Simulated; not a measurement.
# TbO4BrBi2, PBE +U: a self-consistent calculation at fixed positions

Program: an electronic-structure code (development build), plane waves with its own PAW datasets. The cell is a slab in vacuum. It was generated, and needn't be a real material.

## Input

Lengths are in Å, energies in eV and positions fractional. Keys for the starting density, mixing and convergence are left out.

```yaml
crystal:
  lattice:
    - [10.237794, 0.0, 0.0]
    - [0.018202, 4.002279, 0.0]
    - [0.0, 0.0, 20.0485175]
  atoms:
    - { symbol: Tb, position: [0.934159, 0.966896, 0.50115846], spin: 6.0 }
    - { symbol: O, position: [0.729465, 0.02176, 0.55347384] }
    - { symbol: O, position: [0.80788, 0.533189, 0.45921011] }
    - { symbol: O, position: [0.150023, 0.073808, 0.4239715] }
    - { symbol: O, position: [0.082222, 0.494312, 0.51558833] }
    - { symbol: Br, position: [0.357507, 0.969088, 0.5760285] }
    - { symbol: Bi, position: [0.611467, 0.525333, 0.54050706] }
    - { symbol: Bi, position: [0.239655, 0.483636, 0.44907434] }
kpoints:
  mp_grid: { grid: [2, 5, 1], shift: [0.5, 0.0, 0.0] }
magnetization:
  spin_polarized: true
scf:
  occupations: { method: gaussian, width: 0.1326 }
hamiltonian:
  pseudopotentials: { kind: paw }
  xc: pbe
  hubbard:
    sites: [{ species: Tb, l: f, u_eff: 4.19 }]
    projectors: all-electron-ortho-atomic
efield:
  axis: 3
  dipole_correction: true
basis:
  ecutwfc: 420
```

## Result

- Free energy: -39789.7583 eV per cell, -4973.7198 eV per atom (its zero depends on the PAW datasets)
- Energy extrapolated to zero smearing: -39789.7583 eV per cell
- Valence electrons: 80
- k-points at the start of the run: 5
- Spin: collinear
- Total spin moment of the cell: about 6.0 μB

Electrons near each atom are the smooth valence density's integral over a sphere (radii in Å: Tb 1.40, O 0.95, Br 1.40, Bi 1.40). The spheres may overlap, only waves up to 11 Å⁻¹ are summed, and the values aren't ionic charges. The spin moments are the program's own, from other spheres that don't overlap.

| Atom | Electrons | Spin moment, μB |
|---|---|---|
| Tb 1 | 16.50 | 5.89 |
| O 2 | 5.54 | -0.01 |
| O 3 | 5.47 | -0.02 |
| O 4 | 5.64 | 0.00 |
| O 5 | 5.60 | -0.01 |
| Br 6 | 5.99 | 0.00 |
| Bi 7 | 12.47 | 0.00 |
| Bi 8 | 12.91 | 0.00 |

Eigenvalues of the Hubbard occupation matrices (spin up; spin down):

- Tb 1 4f: 0.99 0.99 0.99 0.99 0.99 0.99 0.99; 0.01 0.01 0.01 0.01 0.02 0.03 1.00

Long-wave Fourier components of the smooth valence density, as its integral over the cell times exp(-iG·r), in electrons:

| h k l | d, Å | Re | Im |
|---|---|---|---|
| 0 0 1 | 20.049 | -75.7 | 0.65 |
| 1 0 0 | 10.238 | 12.6 | 0.80 |
| 0 0 2 | 10.024 | 63.7 | -1.12 |
| 1 0 1 | 9.118 | -19.3 | -8.47 |
| 1 0 -1 | 9.118 | -6.30 | 4.71 |
| 1 0 2 | 7.162 | 25.4 | 16.2 |
| 1 0 -2 | 7.162 | 1.42 | -6.94 |
| 0 0 3 | 6.683 | -47.3 | 1.38 |
| 1 0 3 | 5.596 | -29.6 | -21.9 |
| 1 0 -3 | 5.596 | 1.52 | 6.04 |
| 2 0 0 | 5.119 | -8.93 | -4.21 |
| 0 0 4 | 5.012 | 30.1 | -1.64 |
| 2 0 1 | 4.960 | 6.90 | 7.68 |
| 2 0 -1 | 4.960 | 8.18 | -0.19 |

This state isn't known to be the ground state. An open f shell has many self-consistent states, and a run often ends in a higher one.
